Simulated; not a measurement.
# Sr2H2I2, r2SCAN: a self-consistent calculation at fixed positions

Program: an electronic-structure code (development build), plane waves with its own PAW datasets. The cell is a known structure type with other elements put in, at an estimated volume, with no exact symmetry. It was generated, and needn't be a real material.

## Input

Lengths are in Å, energies in eV and positions fractional. Keys for the starting density, mixing and convergence are left out.

```yaml
crystal:
  lattice:
    - [4.25499742, 0.06334508, 0.00129438]
    - [0.06334508, 4.21941063, -0.03993084]
    - [0.00250139, -0.07719359, 8.27923548]
  atoms:
    - { symbol: Sr, position: [0.022866, 0.499892, 0.192632] }
    - { symbol: Sr, position: [0.483201, 0.962994, 0.834562] }
    - { symbol: H, position: [0.015806, 0.003065, 0.018041] }
    - { symbol: H, position: [0.504715, 0.434259, 0.025494] }
    - { symbol: I, position: [0.07824, 0.495891, 0.684269] }
    - { symbol: I, position: [0.487941, 0.960069, 0.286827] }
kpoints:
  mp_grid: { grid: [4, 4, 2], shift: [0.0, 0.5, 0.5] }
magnetization:
  spin_polarized: false
scf:
  occupations: { method: fermi_dirac, width: 0.0183 }
  lower_state_search: "off"
hamiltonian:
  pseudopotentials: { kind: paw }
  xc: r2scan
basis:
  ecutwfc: 500
```

## Result

- Free energy: -22204.9303 eV per cell, -3700.8217 eV per atom (its zero depends on the PAW datasets)
- Energy extrapolated to zero smearing: -22204.9303 eV per cell
- Valence electrons: 56
- k-points at the start of the run: 16
- Spin: not polarised

Electrons near each atom are the smooth valence density's integral over a sphere (radii in Å: Sr 1.40, H 0.66, I 1.40). The spheres may overlap, only waves up to 11 Å⁻¹ are summed, and the values aren't ionic charges.

| Atom | Electrons |
|---|---|
| Sr 1 | 8.09 |
| Sr 2 | 8.05 |
| H 3 | 0.65 |
| H 4 | 0.65 |
| I 5 | 15.23 |
| I 6 | 15.27 |

Long-wave Fourier components of the smooth valence density, as its integral over the cell times exp(-iG·r), in electrons:

| h k l | d, Å | Re | Im |
|---|---|---|---|
| 0 0 1 | 8.278 | -0.36 | -1.85 |
| 1 0 0 | 4.254 | -1.53 | -8.78 |
| 0 1 0 | 4.217 | -0.51 | 3.93 |
| 0 0 2 | 4.139 | -25.8 | -2.83 |
| 0 1 -1 | 3.787 | 1.05 | 11.8 |
| 1 0 1 | 3.785 | 1.71 | 13.0 |
| 1 0 -1 | 3.782 | -6.48 | -9.30 |
| 0 1 1 | 3.730 | 4.99 | -12.3 |
| 1 1 0 | 3.041 | -26.3 | 0.64 |
| 0 1 -2 | 2.982 | 1.82 | -21.8 |
| 1 0 2 | 2.968 | -1.40 | -13.3 |
| 1 0 -2 | 2.965 | 4.95 | 22.5 |
| 1 -1 0 | 2.951 | -25.9 | 7.50 |
| 0 1 2 | 2.927 | -2.82 | 15.6 |

This state isn't known to be the ground state.
